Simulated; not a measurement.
# Sr7Br14, r2SCAN: a self-consistent calculation at fixed positions

Program: an electronic-structure code (development build), plane waves with its own PAW datasets. The cell is a slab in vacuum. It was generated, and needn't be a real material.

## Input

Lengths are in Å, energies in eV and positions fractional. Keys for the starting density, mixing and convergence are left out.

```yaml
crystal:
  lattice:
    - [5.068308, 0.0, 0.0]
    - [2.690643, -4.366927, 0.0]
    - [0.0, 0.0, 44.39921253]
  atoms:
    - { symbol: Sr, position: [0.165217, 0.137408, 0.21623479] }
    - { symbol: Sr, position: [0.542632, 0.40289, 0.30811229] }
    - { symbol: Sr, position: [0.810111, 0.715917, 0.41098079] }
    - { symbol: Sr, position: [0.224622, 0.98557, 0.49636745] }
    - { symbol: Sr, position: [0.57594, 0.260803, 0.59436244] }
    - { symbol: Sr, position: [0.859721, 0.587378, 0.6886582] }
    - { symbol: Sr, position: [0.221028, 0.88848, 0.7782852] }
    - { symbol: Br, position: [0.48776, 0.468159, 0.23809375] }
    - { symbol: Br, position: [0.833387, 0.759137, 0.33518458] }
    - { symbol: Br, position: [0.169281, 0.001795, 0.42937711] }
    - { symbol: Br, position: [0.508931, 0.394691, 0.52291066] }
    - { symbol: Br, position: [0.860781, 0.656663, 0.61631001] }
    - { symbol: Br, position: [0.170096, 0.914038, 0.70852819] }
    - { symbol: Br, position: [0.532001, 0.226395, 0.80855516] }
    - { symbol: Br, position: [0.843844, 0.800298, 0.19144484] }
    - { symbol: Br, position: [0.189852, 0.126012, 0.28871632] }
    - { symbol: Br, position: [0.525225, 0.429976, 0.38109451] }
    - { symbol: Br, position: [0.862053, 0.718066, 0.47567847] }
    - { symbol: Br, position: [0.209507, 0.991333, 0.56559453] }
    - { symbol: Br, position: [0.513731, 0.278469, 0.66412375] }
    - { symbol: Br, position: [0.857241, 0.59494, 0.75449318] }
kpoints:
  mp_grid: { grid: [4, 4, 1], shift: [0.5, 0.0, 0.0] }
magnetization:
  spin_polarized: false
scf:
  occupations: { method: fermi_dirac }
  lower_state_search: "off"
hamiltonian:
  pseudopotentials: { kind: paw }
  xc: r2scan
efield:
  axis: 3
  dipole_correction: true
basis:
  ecutwfc: 500
```

## Result

- Free energy: -64033.9583 eV per cell, -3049.2361 eV per atom (its zero depends on the PAW datasets)
- Energy extrapolated to zero smearing: -64033.9583 eV per cell
- Valence electrons: 168
- k-points at the start of the run: 8
- Spin: not polarised

Electrons near each atom are the smooth valence density's integral over a sphere (radii in Å: Sr 1.40, Br 1.40). The spheres may overlap, only waves up to 11 Å⁻¹ are summed, and the values aren't ionic charges.

| Atom | Electrons |
|---|---|
| Sr 1 | 7.96 |
| Sr 2 | 7.99 |
| Sr 3 | 8.03 |
| Sr 4 | 8.04 |
| Sr 5 | 7.99 |
| Sr 6 | 8.01 |
| Sr 7 | 7.95 |
| Br 8 | 6.20 |
| Br 9 | 6.17 |
| Br 10 | 6.24 |
| Br 11 | 6.20 |
| Br 12 | 6.20 |
| Br 13 | 6.22 |
| Br 14 | 6.12 |
| Br 15 | 6.15 |
| Br 16 | 6.21 |
| Br 17 | 6.18 |
| Br 18 | 6.24 |
| Br 19 | 6.19 |
| Br 20 | 6.20 |
| Br 21 | 6.21 |

Long-wave Fourier components of the smooth valence density, as its integral over the cell times exp(-iG·r), in electrons:

| h k l | d, Å | Re | Im |
|---|---|---|---|
| 0 0 1 | 44.399 | -71.7 | -0.35 |
| 0 0 2 | 22.200 | -33.7 | -1.16 |
| 0 0 3 | 14.800 | 0.95 | -0.73 |
| 0 0 4 | 11.100 | 21.2 | 3.57 |
| 0 0 5 | 8.880 | 12.0 | -1.38 |
| 0 0 6 | 7.400 | -2.15 | 0.14 |
| 0 0 7 | 6.343 | -10.8 | -2.95 |
| 0 0 8 | 5.550 | -14.8 | 1.38 |
| 0 0 9 | 4.933 | 4.63 | 2.78 |
| 1 1 0 | 4.451 | 1.50 | -2.81 |
| 0 0 10 | 4.440 | 36.1 | -0.14 |
| 1 1 1 | 4.429 | -3.30 | 1.14 |
| 1 1 -1 | 4.429 | 0.60 | 2.10 |
| 0 1 0 | 4.367 | 1.19 | 3.95 |

This state isn't known to be the ground state.
